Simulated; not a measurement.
# O7Mg2P2, a composed functional: a self-consistent calculation at fixed positions

Program: an electronic-structure code (development build), plane waves with its own PAW datasets. The cell is strained, with displaced atoms. It was generated, and needn't be a real material.

## Input

Lengths are in Å, energies in eV and positions fractional. Keys for the starting density, mixing and convergence are left out.

```yaml
crystal:
  lattice:
    - [3.226143, 4.130758, 0.027983]
    - [3.274877, -4.168957, -0.014973]
    - [1.090273, -0.029152, -4.361301]
  atoms:
    - { symbol: O, position: [0.979819, 0.003953, 0.990509] }
    - { symbol: O, position: [0.382012, 0.074933, 0.253252] }
    - { symbol: O, position: [0.941964, 0.59694, 0.721374] }
    - { symbol: O, position: [0.610543, 0.959829, 0.700755] }
    - { symbol: O, position: [0.09132, 0.382897, 0.296001] }
    - { symbol: Mg, position: [0.308313, 0.705792, 0.495964] }
    - { symbol: Mg, position: [0.723438, 0.271676, 0.527608] }
    - { symbol: P, position: [0.226839, 0.209998, 0.071806] }
    - { symbol: P, position: [0.784689, 0.783933, 0.906683] }
    - { symbol: O, position: [0.407223, 0.373533, 0.824053] }
    - { symbol: O, position: [0.617773, 0.607647, 0.216292] }
kpoints:
  mp_grid: { grid: [4, 4, 4], shift: [0.5, 0.0, 0.5] }
magnetization:
  spin_polarized: false
scf:
  occupations: { method: fermi_dirac }
  lower_state_search: "off"
hamiltonian:
  pseudopotentials: { kind: paw }
  xc: { exchange: r2scan, correlation: pbesol }
basis:
  ecutwfc: 500
```

## Result

- Free energy: -9378.0656 eV per cell, -852.5514 eV per atom (its zero depends on the PAW datasets)
- Energy extrapolated to zero smearing: -9378.0656 eV per cell
- Valence electrons: 72
- k-points at the start of the run: 32
- Spin: not polarised

Electrons near each atom are the smooth valence density's integral over a sphere (radii in Å: O 0.95, Mg 1.40, P 1.39). The spheres may overlap, only waves up to 11 Å⁻¹ are summed, and the values aren't ionic charges.

| Atom | Electrons |
|---|---|
| O 1 | 6.18 |
| O 2 | 6.08 |
| O 3 | 5.84 |
| O 4 | 5.93 |
| O 5 | 5.88 |
| Mg 6 | 9.45 |
| Mg 7 | 10.30 |
| P 8 | 10.25 |
| P 9 | 8.46 |
| O 10 | 6.16 |
| O 11 | 5.94 |

Long-wave Fourier components of the smooth valence density, as its integral over the cell times exp(-iG·r), in electrons:

| h k l | d, Å | Re | Im |
|---|---|---|---|
| 0 1 0 | 5.045 | -3.20 | -2.57 |
| 1 0 0 | 5.002 | -5.16 | 0.52 |
| 0 0 1 | 4.363 | -6.91 | 1.12 |
| 1 -1 0 | 4.149 | -2.71 | 1.55 |
| 0 1 1 | 3.682 | 2.88 | -0.41 |
| 1 0 1 | 3.637 | -2.64 | -0.11 |
| 1 1 0 | 3.155 | -0.52 | 1.27 |
| 1 0 -1 | 3.023 | 12.8 | -1.36 |
| 1 -1 -1 | 3.023 | 22.9 | -0.42 |
| 0 1 -1 | 3.017 | 8.82 | -1.40 |
| 1 -1 1 | 2.991 | 24.8 | -7.19 |
| 1 1 1 | 2.910 | -21.5 | 3.20 |
| 1 -2 0 | 2.542 | 4.12 | 0.03 |
| 2 -1 0 | 2.525 | 4.49 | -0.32 |

This state isn't known to be the ground state.
